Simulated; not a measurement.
# Li2Tb2S4, PBE: a self-consistent calculation at fixed positions

Program: an electronic-structure code (development build), plane waves with its own PAW datasets. The cell is a known structure type with other elements put in, at an estimated volume. It was generated, and needn't be a real material.

## Input

Lengths are in Å, energies in eV and positions fractional. Keys for the starting density, mixing and convergence are left out.

```yaml
crystal:
  lattice:
    - [1.85182101, 3.20744444, 0.0]
    - [-1.85182101, 3.20744444, 0.0]
    - [-3.70364203, 2.13828893, 12.1072597]
  atoms:
    - { symbol: Li, position: [0.5, 0.0, 0.25] }
    - { symbol: Li, position: [0.5, 0.0, 0.75] }
    - { symbol: Tb, position: [0.0, 0.0, 0.0], spin: 6.0 }
    - { symbol: Tb, position: [0.0, 0.0, 0.5], spin: 6.0 }
    - { symbol: S, position: [0.264, 0.472, 0.396] }
    - { symbol: S, position: [0.264, 0.472, 0.896] }
    - { symbol: S, position: [0.736, 0.528, 0.104] }
    - { symbol: S, position: [0.736, 0.528, 0.604] }
kpoints:
  mp_grid: { grid: [6, 6, 2], shift: [0.0, 0.5, 0.0] }
magnetization:
  spin_polarized: true
scf:
  occupations: { method: fermi_dirac }
hamiltonian:
  pseudopotentials: { kind: paw }
  xc: pbe
basis:
  ecutwfc: 420
```

## Result

- Free energy: -23916.4768 eV per cell, -2989.5596 eV per atom (its zero depends on the PAW datasets)
- Energy extrapolated to zero smearing: -23916.3332 eV per cell
- Valence electrons: 68
- k-points at the start of the run: 24
- Spin: collinear
- Total spin moment of the cell: about 12.0 μB

Electrons near each atom are the smooth valence density's integral over a sphere (radii in Å: Li 1.40, Tb 1.40, S 1.32). The spheres may overlap, only waves up to 11 Å⁻¹ are summed, and the values aren't ionic charges. The spin moments are the program's own, from other spheres that don't overlap.

| Atom | Electrons | Spin moment, μB |
|---|---|---|
| Li 1 | 2.51 | 0.00 |
| Li 2 | 2.51 | 0.00 |
| Tb 3 | 17.30 | 5.81 |
| Tb 4 | 17.30 | 5.81 |
| S 5 | 5.64 | 0.03 |
| S 6 | 5.64 | 0.03 |
| S 7 | 5.64 | 0.03 |
| S 8 | 5.64 | 0.03 |

Long-wave Fourier components of the smooth valence density, as its integral over the cell times exp(-iG·r), in electrons:

| h k l | d, Å | Re | Im |
|---|---|---|---|
| 0 0 2 | 6.054 | 33.0 | 0.00 |
| 1 1 0 | 3.159 | 19.2 | 0.00 |
| 0 1 2 | 3.159 | 19.2 | 0.00 |
| 1 0 0 | 3.159 | 19.2 | 0.00 |
| 0 0 4 | 3.027 | 17.6 | 0.00 |
| 1 1 2 | 3.024 | 16.1 | 0.00 |
| 0 1 0 | 3.024 | 16.1 | 0.00 |
| 1 0 -2 | 3.024 | 16.1 | 0.00 |
| 1 1 -2 | 2.620 | 31.7 | 0.00 |
| 0 1 4 | 2.620 | 31.7 | 0.00 |
| 1 0 2 | 2.620 | 31.7 | 0.00 |
| 1 0 -4 | 2.404 | 12.8 | 0.00 |
| 0 1 -2 | 2.404 | 12.8 | 0.00 |
| 1 1 4 | 2.404 | 12.8 | 0.00 |

This state isn't known to be the ground state. An open f shell has many self-consistent states, and a run often ends in a higher one.
